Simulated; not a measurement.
# Fe2K2S4, r2SCAN: a self-consistent calculation at fixed positions

Program: an electronic-structure code (development build), plane waves with its own PAW datasets. The cell matches entry 1008695 of the Crystallography Open Database, at 1.045 times its volume per atom.

## Input

Lengths are in Å, energies in eV and positions fractional. Keys for the starting density, mixing and convergence are left out.

```yaml
crystal:
  lattice:
    - [3.59323268, 5.74805606, 0.0]
    - [3.59323268, -5.74805606, 0.0]
    - [2.15986669, 0.0, -5.03934393]
  atoms:
    - { symbol: Fe, position: [0.002, 0.998, 0.75] }
    - { symbol: Fe, position: [0.998, 0.002, 0.25] }
    - { symbol: K, position: [0.359, 0.641, 0.75] }
    - { symbol: K, position: [0.641, 0.359, 0.25] }
    - { symbol: S, position: [0.295, 0.077, 0.877] }
    - { symbol: S, position: [0.923, 0.705, 0.623] }
    - { symbol: S, position: [0.705, 0.923, 0.123] }
    - { symbol: S, position: [0.077, 0.295, 0.377] }
kpoints:
  mp_grid: { grid: [3, 3, 4], shift: [0.5, 0.5, 0.5] }
magnetization:
  spin_polarized: true
scf:
  occupations: { method: fermi_dirac }
hamiltonian:
  pseudopotentials: { kind: paw }
  xc: r2scan
basis:
  ecutwfc: 500
```

## Result

- Free energy: -15687.9636 eV per cell, -1960.9955 eV per atom (its zero depends on the PAW datasets)
- Energy extrapolated to zero smearing: -15687.9630 eV per cell
- Valence electrons: 74
- k-points at the start of the run: 18 (the crystal's symmetry wasn't imposed)
- Spin: collinear
- Total spin moment of the cell: about 0.0 μB

Electrons near each atom are the smooth valence density's integral over a sphere (radii in Å: Fe 1.40, K 1.40, S 1.32). The spheres may overlap, only waves up to 11 Å⁻¹ are summed, and the values aren't ionic charges. The spin moments are the program's own, from other spheres that don't overlap.

| Atom | Electrons | Spin moment, μB |
|---|---|---|
| Fe 1 | 15.91 | -3.18 |
| Fe 2 | 15.91 | 3.18 |
| K 3 | 7.80 | 0.00 |
| K 4 | 7.80 | 0.00 |
| S 5 | 5.45 | -0.04 |
| S 6 | 5.45 | -0.04 |
| S 7 | 5.45 | 0.04 |
| S 8 | 5.45 | 0.04 |

Long-wave Fourier components of the smooth valence density, as its integral over the cell times exp(-iG·r), in electrons:

| h k l | d, Å | Re | Im |
|---|---|---|---|
| 1 -1 0 | 5.748 | 29.5 | 0.00 |
| 0 1 0 | 5.727 | 25.2 | 0.00 |
| 1 0 0 | 5.727 | 25.2 | 0.00 |
| 0 1 1 | 4.653 | -6.44 | 0.00 |
| 1 0 1 | 4.653 | 6.44 | 0.00 |
| 1 -1 1 | 3.789 | -1.05 | 0.00 |
| 1 -1 -1 | 3.789 | 1.05 | 0.00 |
| 1 -2 0 | 3.315 | 31.1 | 0.00 |
| 2 -1 0 | 3.315 | 31.1 | 0.00 |
| 1 1 0 | 3.303 | 26.2 | 0.00 |
| 0 1 -1 | 3.270 | 15.9 | 0.00 |
| 1 0 -1 | 3.270 | -15.9 | 0.00 |
| 1 -2 -1 | 3.061 | -2.00 | 0.00 |
| 2 -1 1 | 3.061 | 2.00 | 0.00 |

This state isn't known to be the ground state.
